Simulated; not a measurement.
# Cu2Ti4S8, a composed functional: a self-consistent calculation at fixed positions

Program: an electronic-structure code (development build), plane waves with its own PAW datasets. The cell is a slab in vacuum. It was generated, and needn't be a real material.

## Input

Lengths are in Å, energies in eV and positions fractional. Keys for the starting density, mixing and convergence are left out.

```yaml
crystal:
  lattice:
    - [6.979462, 0.0, 0.0]
    - [3.738684, -5.971114, 0.0]
    - [0.0, 0.0, 15.419781]
  atoms:
    - { symbol: Cu, position: [0.211132, 0.233099, 0.13774] }
    - { symbol: Cu, position: [0.897064, 0.934992, 0.023106] }
    - { symbol: Ti, position: [0.716836, 0.682647, 0.267166] }
    - { symbol: Ti, position: [0.191925, 0.72381, 0.251586] }
    - { symbol: Ti, position: [0.696024, 0.199596, 0.274314] }
    - { symbol: Ti, position: [0.573414, 0.53088, 0.08683] }
    - { symbol: S, position: [0.385951, 0.403854, 0.167099] }
    - { symbol: S, position: [0.564116, 0.028622, 0.355784] }
    - { symbol: S, position: [0.40024, 0.901347, 0.173539] }
    - { symbol: S, position: [0.851658, 0.901079, 0.18098] }
    - { symbol: S, position: [0.841483, 0.399875, 0.174776] }
    - { symbol: S, position: [0.029106, 0.044783, 0.364701] }
    - { symbol: S, position: [0.520152, 0.520426, 0.352872] }
    - { symbol: S, position: [0.094075, 0.509413, 0.34488] }
kpoints:
  mp_grid: { grid: [3, 3, 1], shift: [0.5, 0.0, 0.0] }
magnetization:
  spin_polarized: false
scf:
  occupations: { method: fermi_dirac }
  lower_state_search: "off"
hamiltonian:
  pseudopotentials: { kind: paw }
  xc:
    exchange: { pbe: { weight: 1.0, kappa: 1.237, mu: 0.2297 } }
    correlation: lda
basis:
  ecutwfc: 420
```

## Result

- Free energy: -30843.2305 eV per cell, -2203.0879 eV per atom (its zero depends on the PAW datasets)
- Energy extrapolated to zero smearing: -30843.1013 eV per cell
- Valence electrons: 134
- k-points at the start of the run: 5
- Spin: not polarised

Electrons near each atom are the smooth valence density's integral over a sphere (radii in Å: Cu 1.40, Ti 1.40, S 1.32). The spheres may overlap, only waves up to 11 Å⁻¹ are summed, and the values aren't ionic charges.

| Atom | Electrons |
|---|---|
| Cu 1 | 18.88 |
| Cu 2 | 18.05 |
| Ti 3 | 11.05 |
| Ti 4 | 11.06 |
| Ti 5 | 11.34 |
| Ti 6 | 11.09 |
| S 7 | 5.70 |
| S 8 | 5.31 |
| S 9 | 5.62 |
| S 10 | 5.60 |
| S 11 | 5.80 |
| S 12 | 5.19 |
| S 13 | 5.43 |
| S 14 | 5.22 |

Long-wave Fourier components of the smooth valence density, as its integral over the cell times exp(-iG·r), in electrons:

| h k l | d, Å | Re | Im |
|---|---|---|---|
| 0 0 1 | 15.420 | 33.8 | -97.0 |
| 0 0 2 | 7.710 | -30.1 | -23.6 |
| 1 1 0 | 6.134 | 10.2 | 11.0 |
| 0 1 0 | 5.971 | 5.30 | -0.14 |
| 1 0 0 | 5.916 | 4.87 | 9.06 |
| 1 1 1 | 5.700 | 5.07 | 2.51 |
| 1 1 -1 | 5.700 | 1.59 | 6.68 |
| 0 1 1 | 5.568 | 5.70 | 2.74 |
| 0 1 -1 | 5.568 | 10.4 | -6.15 |
| 1 0 1 | 5.523 | 10.2 | 5.27 |
| 1 0 -1 | 5.523 | 6.92 | -1.29 |
| 0 0 3 | 5.140 | 6.40 | -2.65 |
| 1 1 2 | 4.800 | -2.48 | 15.0 |
| 1 1 -2 | 4.800 | 15.7 | -1.90 |

This state isn't known to be the ground state.
